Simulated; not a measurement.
# Lu3Au3In3, PBE +U: a self-consistent calculation at fixed positions

Program: an electronic-structure code (development build), plane waves with its own PAW datasets. The cell is a known structure type with other elements put in, then strained and with its atoms displaced. It was generated, and needn't be a real material.

## Input

Lengths are in Å, energies in eV and positions fractional. Keys for the starting density, mixing and convergence are left out.

```yaml
crystal:
  lattice:
    - [3.782043, 6.55228, 0.002318]
    - [-3.790358, 6.557081, -0.002493]
    - [0.00266, -5.6e-05, 4.185488]
  atoms:
    - { symbol: Lu, position: [0.582608, 0.427169, 0.487253] }
    - { symbol: Lu, position: [0.411099, 0.012873, 0.483682] }
    - { symbol: Lu, position: [0.005726, 0.578581, 0.507967] }
    - { symbol: Au, position: [0.98789, 0.001844, 0.490982] }
    - { symbol: Au, position: [0.361415, 0.30875, 0.986727] }
    - { symbol: Au, position: [0.684103, 0.658271, 0.961438] }
    - { symbol: In, position: [0.249974, 0.783033, 0.986384] }
    - { symbol: In, position: [0.749281, 0.000104, 0.015827] }
    - { symbol: In, position: [0.00812, 0.249394, 0.005581] }
kpoints:
  mp_grid: { grid: [3, 3, 4], shift: [0.0, 0.0, 0.5] }
magnetization:
  spin_polarized: false
scf:
  occupations: { method: fermi_dirac }
  lower_state_search: "off"
hamiltonian:
  pseudopotentials: { kind: paw }
  xc: pbe
  hubbard:
    projectors: all-electron-ortho-atomic
    sites: [{ species: Lu, l: f, u_eff: 5.95 }]
basis:
  ecutwfc: 420
```

## Result

- Free energy: -100444.5618 eV per cell, -11160.5069 eV per atom (its zero depends on the PAW datasets)
- Energy extrapolated to zero smearing: -100444.5124 eV per cell
- Valence electrons: 171
- k-points at the start of the run: 18
- Spin: not polarised

Electrons near each atom are the smooth valence density's integral over a sphere (radii in Å: Lu 1.40, Au 1.40, In 1.40). The spheres may overlap, only waves up to 11 Å⁻¹ are summed, and the values aren't ionic charges.

| Atom | Electrons |
|---|---|
| Lu 1 | 22.72 |
| Lu 2 | 22.76 |
| Lu 3 | 22.72 |
| Au 4 | 18.00 |
| Au 5 | 17.94 |
| Au 6 | 17.93 |
| In 7 | 11.53 |
| In 8 | 11.60 |
| In 9 | 11.55 |

Eigenvalues of the Hubbard occupation matrices (for one spin):

- Lu 1 4f: 1.00 1.00 1.00 1.00 1.00 1.00 1.00
- Lu 2 4f: 1.00 1.00 1.00 1.00 1.00 1.00 1.00
- Lu 3 4f: 1.00 1.00 1.00 1.00 1.00 1.00 1.00

Long-wave Fourier components of the smooth valence density, as its integral over the cell times exp(-iG·r), in electrons:

| h k l | d, Å | Re | Im |
|---|---|---|---|
| 0 1 0 | 6.561 | -2.32 | -3.16 |
| 1 1 0 | 6.555 | -7.05 | -0.90 |
| 1 0 0 | 6.553 | -5.78 | 1.70 |
| 0 0 1 | 4.186 | -17.1 | 0.82 |
| 1 2 0 | 3.787 | 10.7 | -11.1 |
| 1 -1 0 | 3.786 | 10.4 | -25.4 |
| 2 1 0 | 3.783 | 6.83 | 16.4 |
| 0 1 -1 | 3.530 | 3.79 | 4.30 |
| 1 0 1 | 3.529 | -5.85 | 2.30 |
| 1 1 -1 | 3.528 | -5.75 | 1.35 |
| 1 1 1 | 3.528 | -3.72 | -4.46 |
| 0 1 1 | 3.527 | -4.09 | -5.71 |
| 1 0 -1 | 3.526 | -4.46 | 0.69 |
| 0 2 0 | 3.280 | 29.2 | -3.79 |

This state isn't known to be the ground state.
